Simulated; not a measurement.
# Zn2Mg, PBE: a self-consistent calculation at fixed positions

Program: an electronic-structure code (development build), plane waves with its own PAW datasets. The cell is a crystal's, with a point defect. It was generated, and needn't be a real material.

## Input

Lengths are in Å, energies in eV and positions fractional. Keys for the starting density, mixing and convergence are left out.

```yaml
crystal:
  lattice:
    - [-0.012726, 3.47472, 3.54585]
    - [3.524064, -0.015589, 3.548713]
    - [3.524144, 3.477663, -0.015669]
  atoms:
    - { symbol: Zn, position: [0.290405, 0.249613, 0.264902] }
    - { symbol: Zn, position: [0.698808, 0.751494, 0.722722] }
    - { symbol: Mg, position: [0.531445, 0.509604, 0.590032] }
kpoints:
  mp_grid: { grid: [5, 5, 5], shift: [0.0, 0.0, 0.0] }
magnetization:
  spin_polarized: false
scf:
  occupations: { method: fermi_dirac, width: 0.1247 }
  lower_state_search: "off"
hamiltonian:
  pseudopotentials: { kind: paw }
  xc: pbe
basis:
  ecutwfc: 420
```

## Result

- Free energy: -8559.9616 eV per cell, -2853.3205 eV per atom (its zero depends on the PAW datasets)
- Energy extrapolated to zero smearing: -8559.9298 eV per cell
- Valence electrons: 34
- k-points at the start of the run: 63
- Spin: not polarised

Electrons near each atom are the smooth valence density's integral over a sphere (radii in Å: Zn 1.40, Mg 1.40). The spheres may overlap, only waves up to 11 Å⁻¹ are summed, and the values aren't ionic charges.

| Atom | Electrons |
|---|---|
| Zn 1 | 10.92 |
| Zn 2 | 11.02 |
| Mg 3 | 8.96 |

Long-wave Fourier components of the smooth valence density, as its integral over the cell times exp(-iG·r), in electrons:

| h k l | d, Å | Re | Im |
|---|---|---|---|
| 0 1 0 | 4.075 | -7.80 | 0.48 |
| 0 0 1 | 4.075 | -9.22 | 4.19 |
| 1 0 0 | 4.070 | -13.3 | 1.38 |
| 1 1 1 | 4.051 | 2.48 | 6.42 |
| 1 1 0 | 3.555 | -10.2 | -2.51 |
| 0 1 1 | 3.530 | -12.0 | -5.14 |
| 1 0 1 | 3.484 | -11.1 | -6.47 |
| 1 0 -1 | 2.510 | 21.0 | 2.27 |
| 1 2 1 | 2.501 | 17.8 | -4.06 |
| 0 1 -1 | 2.495 | 20.5 | 2.50 |
| 1 -1 0 | 2.484 | 20.8 | -0.36 |
| 2 1 1 | 2.482 | 14.7 | -4.33 |
| 1 1 2 | 2.475 | 13.8 | -4.91 |
| 1 1 -1 | 2.143 | -7.73 | -1.74 |

This state isn't known to be the ground state.
